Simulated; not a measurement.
# Fe3Br, r2SCAN: a self-consistent calculation at fixed positions

Program: an electronic-structure code (development build), plane waves with its own PAW datasets. The cell is a known structure type with other elements put in, at an estimated volume. It was generated, and needn't be a real material.

## Input

Lengths are in Å, energies in eV and positions fractional. Keys for the starting density, mixing and convergence are left out.

```yaml
crystal:
  lattice:
    - [4.058, 0.0, 0.0]
    - [0.0, 4.058, 0.0]
    - [0.0, 0.0, 4.058]
  atoms:
    - { symbol: Fe, position: [0.0, 0.5, 0.5] }
    - { symbol: Fe, position: [0.5, 0.0, 0.5] }
    - { symbol: Fe, position: [0.5, 0.5, 0.0] }
    - { symbol: Br, position: [0.0, 0.0, 0.0] }
kpoints:
  mp_grid: { grid: [5, 5, 5], shift: [0.0, 0.0, 0.0] }
magnetization:
  spin_polarized: false
scf:
  occupations: { method: fermi_dirac, width: 0.0261 }
  lower_state_search: "off"
hamiltonian:
  pseudopotentials: { kind: paw }
  xc: r2scan
basis:
  ecutwfc: 500
```

## Result

- Free energy: -16241.1710 eV per cell, -4060.2927 eV per atom (its zero depends on the PAW datasets)
- Energy extrapolated to zero smearing: -16241.1559 eV per cell
- Valence electrons: 55
- k-points at the start of the run: 10
- Spin: not polarised

Electrons near each atom are the smooth valence density's integral over a sphere (radii in Å: Fe 1.40, Br 1.40). The spheres may overlap, only waves up to 11 Å⁻¹ are summed, and the values aren't ionic charges.

| Atom | Electrons |
|---|---|
| Fe 1 | 15.19 |
| Fe 2 | 15.19 |
| Fe 3 | 15.19 |
| Br 4 | 5.98 |

Long-wave Fourier components of the smooth valence density, as its integral over the cell times exp(-iG·r), in electrons:

| h k l | d, Å | Re | Im |
|---|---|---|---|
| 0 0 1 | 4.058 | -9.05 | 0.00 |
| 0 1 0 | 4.058 | -9.05 | 0.00 |
| 1 0 0 | 4.058 | -9.05 | 0.00 |
| 0 1 1 | 2.869 | -8.53 | 0.00 |
| 0 1 -1 | 2.869 | -8.53 | 0.00 |
| 1 0 1 | 2.869 | -8.53 | 0.00 |
| 1 0 -1 | 2.869 | -8.53 | 0.00 |
| 1 1 0 | 2.869 | -8.53 | 0.00 |
| 1 -1 0 | 2.869 | -8.53 | 0.00 |
| 1 1 1 | 2.343 | 30.4 | 0.00 |
| 1 1 -1 | 2.343 | 30.4 | 0.00 |
| 1 -1 1 | 2.343 | 30.4 | 0.00 |
| 1 -1 -1 | 2.343 | 30.4 | 0.00 |
| 0 0 2 | 2.029 | 26.4 | 0.00 |

This state isn't known to be the ground state.
